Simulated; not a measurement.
# Cd2Pd2, PBE: a self-consistent calculation at fixed positions

Program: an electronic-structure code (development build), plane waves with its own PAW datasets. The cell is a known structure type with other elements put in, then strained and with its atoms displaced. It was generated, and needn't be a real material.

## Input

Lengths are in Å, energies in eV and positions fractional. Keys for the starting density, mixing and convergence are left out.

```yaml
crystal:
  lattice:
    - [4.555784, -0.033525, -0.040041]
    - [-0.022193, 3.013828, 0.031792]
    - [-0.040881, 0.049033, 4.664714]
  atoms:
    - { symbol: Cd, position: [0.261891, 0.991167, 0.321536] }
    - { symbol: Cd, position: [0.73389, 0.976702, 0.688378] }
    - { symbol: Pd, position: [0.253184, 0.493755, 0.829751] }
    - { symbol: Pd, position: [0.742374, 0.468794, 0.175246] }
kpoints:
  mp_grid: { grid: [4, 6, 4], shift: [0.5, 0.5, 0.5] }
magnetization:
  spin_polarized: false
scf:
  occupations: { method: fermi_dirac }
  lower_state_search: "off"
hamiltonian:
  pseudopotentials: { kind: paw }
  xc: pbe
basis:
  ecutwfc: 420
```

## Result

- Free energy: -30455.7595 eV per cell, -7613.9399 eV per atom (its zero depends on the PAW datasets)
- Energy extrapolated to zero smearing: -30455.7342 eV per cell
- Valence electrons: 76
- k-points at the start of the run: 48
- Spin: not polarised

Electrons near each atom are the smooth valence density's integral over a sphere (radii in Å: Cd 1.40, Pd 1.40). The spheres may overlap, only waves up to 11 Å⁻¹ are summed, and the values aren't ionic charges.

| Atom | Electrons |
|---|---|
| Cd 1 | 18.98 |
| Cd 2 | 18.99 |
| Pd 3 | 17.40 |
| Pd 4 | 17.39 |

Long-wave Fourier components of the smooth valence density, as its integral over the cell times exp(-iG·r), in electrons:

| h k l | d, Å | Re | Im |
|---|---|---|---|
| 0 0 1 | 4.663 | 0.37 | 0.20 |
| 1 0 0 | 4.555 | -3.92 | -0.05 |
| 1 0 -1 | 3.287 | 4.46 | 0.53 |
| 1 0 1 | 3.231 | -3.23 | 0.41 |
| 0 1 0 | 3.013 | 3.63 | -0.03 |
| 0 1 1 | 2.555 | -21.3 | -1.84 |
| 1 -1 0 | 2.530 | -1.88 | 0.18 |
| 0 1 -1 | 2.507 | -16.2 | -2.16 |
| 1 1 0 | 2.497 | -0.89 | -0.06 |
| 0 0 2 | 2.332 | -24.9 | 1.23 |
| 2 0 0 | 2.277 | -38.6 | -1.05 |
| 1 -1 -1 | 2.249 | 34.5 | -2.43 |
| 1 1 1 | 2.208 | -31.5 | -3.08 |
| 1 -1 1 | 2.199 | -33.5 | 4.00 |

This state isn't known to be the ground state.
